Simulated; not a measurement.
# Te4Se2La2, a composed functional: a self-consistent calculation at fixed positions

Program: an electronic-structure code (development build), plane waves with its own PAW datasets. The cell is strained, with displaced atoms. It was generated, and needn't be a real material.

## Input

Lengths are in Å, energies in eV and positions fractional. Keys for the starting density, mixing and convergence are left out.

```yaml
crystal:
  lattice:
    - [4.326178, 0.015981, -0.000873]
    - [2.115838, -12.734141, 0.071058]
    - [0.000876, 0.024248, -4.334496]
  atoms:
    - { symbol: Te, position: [0.898968, 0.150304, 0.747403] }
    - { symbol: Te, position: [0.118141, 0.866097, 0.241523] }
    - { symbol: Te, position: [0.585188, 0.857481, 0.748375] }
    - { symbol: Te, position: [0.409483, 0.144731, 0.218711] }
    - { symbol: Se, position: [0.325768, 0.393636, 0.705527] }
    - { symbol: Se, position: [0.70791, 0.589939, 0.269355] }
    - { symbol: La, position: [0.163458, 0.653164, 0.785272] }
    - { symbol: La, position: [0.789935, 0.361903, 0.222749] }
kpoints:
  mp_grid: { grid: [3, 1, 3], shift: [0, 0, 0] }
magnetization:
  spin_polarized: false
scf:
  occupations: { method: fermi_dirac, width: 0.0617 }
hamiltonian:
  pseudopotentials: { kind: paw }
  xc:
    exchange: pbe
    correlation: pbe
    exx: { coeff: 0.259, omega: 0.261 }
basis:
  ecutwfc: 420
```

## Result

The hybrid ran on the mesh above. Its free energy and density were then corrected to a 4×2×4 mesh, by adding the change that a PBE run showed between the two meshes.

- Free energy: -51398.8596 eV per cell, -6424.8575 eV per atom (its zero depends on the PAW datasets)
- Valence electrons: 118
- k-points at the start of the run: 5
- Spin: not polarised

Electrons near each atom are the smooth valence density's integral over a sphere (radii in Å: Te 1.40, Se 1.40, La 1.40). The spheres may overlap, only waves up to 11 Å⁻¹ are summed, and the values aren't ionic charges.

| Atom | Electrons |
|---|---|
| Te 1 | 14.04 |
| Te 2 | 14.04 |
| Te 3 | 14.05 |
| Te 4 | 14.03 |
| Se 5 | 15.12 |
| Se 6 | 15.12 |
| La 7 | 8.05 |
| La 8 | 8.12 |

Long-wave Fourier components of the smooth valence density, as the integral over the cell of the density times exp(-iG·r), in electrons:

| h k l | d, Å | Re | Im |
|---|---|---|---|
| 0 1 0 | 12.741 | 0.54 | -1.87 |
| 0 2 0 | 6.371 | -7.01 | 2.15 |
| 0 0 1 | 4.334 | -0.10 | -0.24 |
| 1 0 0 | 4.270 | -6.61 | 0.43 |
| 1 1 0 | 4.260 | 0.58 | -1.71 |
| 0 3 0 | 4.247 | -24.0 | 3.14 |
| 0 1 -1 | 4.117 | -0.91 | -0.50 |
| 0 1 1 | 4.089 | 9.63 | 1.33 |
| 1 -1 0 | 3.866 | 7.30 | -5.48 |
| 1 2 0 | 3.843 | 11.1 | -2.26 |
| 0 2 -1 | 3.602 | 9.96 | 1.72 |
| 0 2 1 | 3.565 | -15.0 | -8.73 |
| 1 -2 0 | 3.310 | -17.3 | 6.22 |
| 1 3 0 | 3.286 | -13.5 | 0.61 |

This state isn't known to be the ground state.
